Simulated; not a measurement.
# O4Ti2Li2, PBE +U: a self-consistent calculation at fixed positions

Program: an electronic-structure code (development build), plane waves with its own PAW datasets. The cell is a known structure type with other elements put in, at an estimated volume. It was generated, and needn't be a real material.

## Input

Lengths are in Å, energies in eV and positions fractional. Keys for the starting density, mixing and convergence are left out.

```yaml
crystal:
  lattice:
    - [0.0, 4.981718, 0.0]
    - [2.876202, 0.0, 0.0]
    - [0.0, -1.660572, 4.786178]
  atoms:
    - { symbol: O, position: [0.2268, 0.0, 0.6804] }
    - { symbol: O, position: [0.7268, 0.5, 0.6804] }
    - { symbol: O, position: [0.2732, 0.5, 0.3196] }
    - { symbol: O, position: [0.7732, 0.0, 0.3196] }
    - { symbol: Ti, position: [0.0, 0.0, 0.0], spin: 1.0 }
    - { symbol: Ti, position: [0.5, 0.5, 0.0], spin: -1.0 }
    - { symbol: Li, position: [0.0, 0.5, 0.5] }
    - { symbol: Li, position: [0.5, 0.0, 0.5] }
kpoints:
  mp_grid: { grid: [4, 6, 4], shift: [0.5, 0.5, 0.0] }
magnetization:
  spin_polarized: true
scf:
  occupations: { method: fermi_dirac, width: 0.0469 }
hamiltonian:
  pseudopotentials: { kind: paw }
  xc: pbe
  hubbard:
    projectors: all-electron-ortho-atomic
    sites: [{ species: Ti, l: d, u_eff: 2.49 }]
    double_counting: amf
basis:
  ecutwfc: 420
```

## Result

- Free energy: -7684.2977 eV per cell, -960.5372 eV per atom (its zero depends on the PAW datasets)
- Energy extrapolated to zero smearing: -7684.2889 eV per cell
- Valence electrons: 54
- k-points at the start of the run: 24
- Spin: collinear
- Total spin moment of the cell: about 0.0 μB

Electrons near each atom are the smooth valence density's integral over a sphere (radii in Å: O 0.95, Ti 1.40, Li 1.40). The spheres may overlap, only waves up to 11 Å⁻¹ are summed, and the values aren't ionic charges. The spin moments are the program's own, from other spheres that don't overlap.

| Atom | Electrons | Spin moment, μB |
|---|---|---|
| O 1 | 5.64 | -0.01 |
| O 2 | 5.64 | 0.01 |
| O 3 | 5.64 | 0.01 |
| O 4 | 5.64 | -0.01 |
| Ti 5 | 10.99 | 0.17 |
| Ti 6 | 10.99 | -0.17 |
| Li 7 | 5.28 | 0.00 |
| Li 8 | 5.28 | 0.00 |

Long-wave Fourier components of the smooth valence density, as its integral over the cell times exp(-iG·r), in electrons:

| h k l | d, Å | Re | Im |
|---|---|---|---|
| 0 0 1 | 4.786 | 4.97 | 0.00 |
| 1 1 0 | 2.454 | 10.9 | 0.00 |
| 1 -1 0 | 2.454 | 10.9 | 0.00 |
| 2 0 -1 | 2.454 | 10.9 | 0.00 |
| 0 0 2 | 2.393 | 5.60 | 0.00 |
| 1 1 -1 | 2.353 | 0.92 | 0.00 |
| 1 -1 -1 | 2.353 | 0.92 | 0.00 |
| 2 0 0 | 2.353 | 0.92 | 0.00 |
| 1 1 1 | 2.046 | 23.4 | 0.00 |
| 1 -1 1 | 2.046 | 23.4 | 0.00 |
| 2 0 -2 | 2.046 | 23.4 | 0.00 |
| 1 1 -2 | 1.882 | 13.3 | 0.00 |
| 1 -1 -2 | 1.882 | 13.3 | 0.00 |
| 2 0 1 | 1.882 | 13.3 | 0.00 |

This state isn't known to be the ground state.
